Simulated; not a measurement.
# KTe2Er, r2SCAN: a self-consistent calculation at fixed positions

Program: an electronic-structure code (development build), plane waves with its own PAW datasets. The cell is a known structure type with other elements put in, then strained and with its atoms displaced. It was generated, and needn't be a real material.

## Input

Lengths are in Å, energies in eV and positions fractional. Keys for the starting density, mixing and convergence are left out.

```yaml
crystal:
  lattice:
    - [2.269319, 4.093166, -0.025084]
    - [-2.227977, 4.069297, 0.017668]
    - [-2.316309, 1.341006, 7.765641]
  atoms:
    - { symbol: K, position: [0.496309, 0.00609, 0.495877] }
    - { symbol: Te, position: [0.249679, 0.49997, 0.774367] }
    - { symbol: Te, position: [0.735053, 0.524135, 0.221712] }
    - { symbol: Er, position: [0.00181, 0.996336, 0.000315] }
kpoints:
  mp_grid: { grid: [5, 5, 3], shift: [0.0, 0.0, 0.0] }
magnetization:
  spin_polarized: true
scf:
  occupations: { method: fermi_dirac, width: 0.0898 }
hamiltonian:
  pseudopotentials: { kind: paw }
  xc: r2scan
basis:
  ecutwfc: 500
```

## Result

- Free energy: -27638.0853 eV per cell, -6909.5213 eV per atom (its zero depends on the PAW datasets)
- Energy extrapolated to zero smearing: -27638.0728 eV per cell
- Valence electrons: 63
- k-points at the start of the run: 38
- Spin: collinear
- Total spin moment of the cell: about 2.9 μB

Electrons near each atom are the smooth valence density's integral over a sphere (radii in Å: K 1.40, Te 1.40, Er 1.40). The spheres may overlap, only waves up to 11 Å⁻¹ are summed, and the values aren't ionic charges. The spin moments are the program's own, from other spheres that don't overlap.

| Atom | Electrons | Spin moment, μB |
|---|---|---|
| K 1 | 7.86 | 0.00 |
| Te 2 | 14.21 | 0.01 |
| Te 3 | 14.23 | 0.01 |
| Er 4 | 19.62 | 2.90 |

Long-wave Fourier components of the smooth valence density, as its integral over the cell times exp(-iG·r), in electrons:

| h k l | d, Å | Re | Im |
|---|---|---|---|
| 0 0 1 | 7.744 | 17.0 | -0.18 |
| 1 1 0 | 4.021 | 9.78 | 0.31 |
| 1 0 0 | 3.888 | 9.28 | -0.38 |
| 0 1 1 | 3.877 | 8.28 | 0.56 |
| 0 0 2 | 3.872 | 0.91 | -0.28 |
| 1 1 1 | 3.848 | -0.15 | 0.58 |
| 1 0 -1 | 3.765 | -0.10 | -0.97 |
| 0 1 0 | 3.698 | -0.08 | 1.83 |
| 1 1 -1 | 3.342 | 41.0 | -0.83 |
| 0 1 2 | 3.274 | 40.1 | -0.64 |
| 1 0 1 | 3.243 | 40.0 | 1.25 |
| 1 1 2 | 3.064 | 3.65 | -0.05 |
| 1 0 -2 | 3.039 | 3.98 | -0.09 |
| 0 1 -1 | 2.974 | 4.80 | 1.08 |

This state isn't known to be the ground state. An open f shell has many self-consistent states, and a run often ends in a higher one.
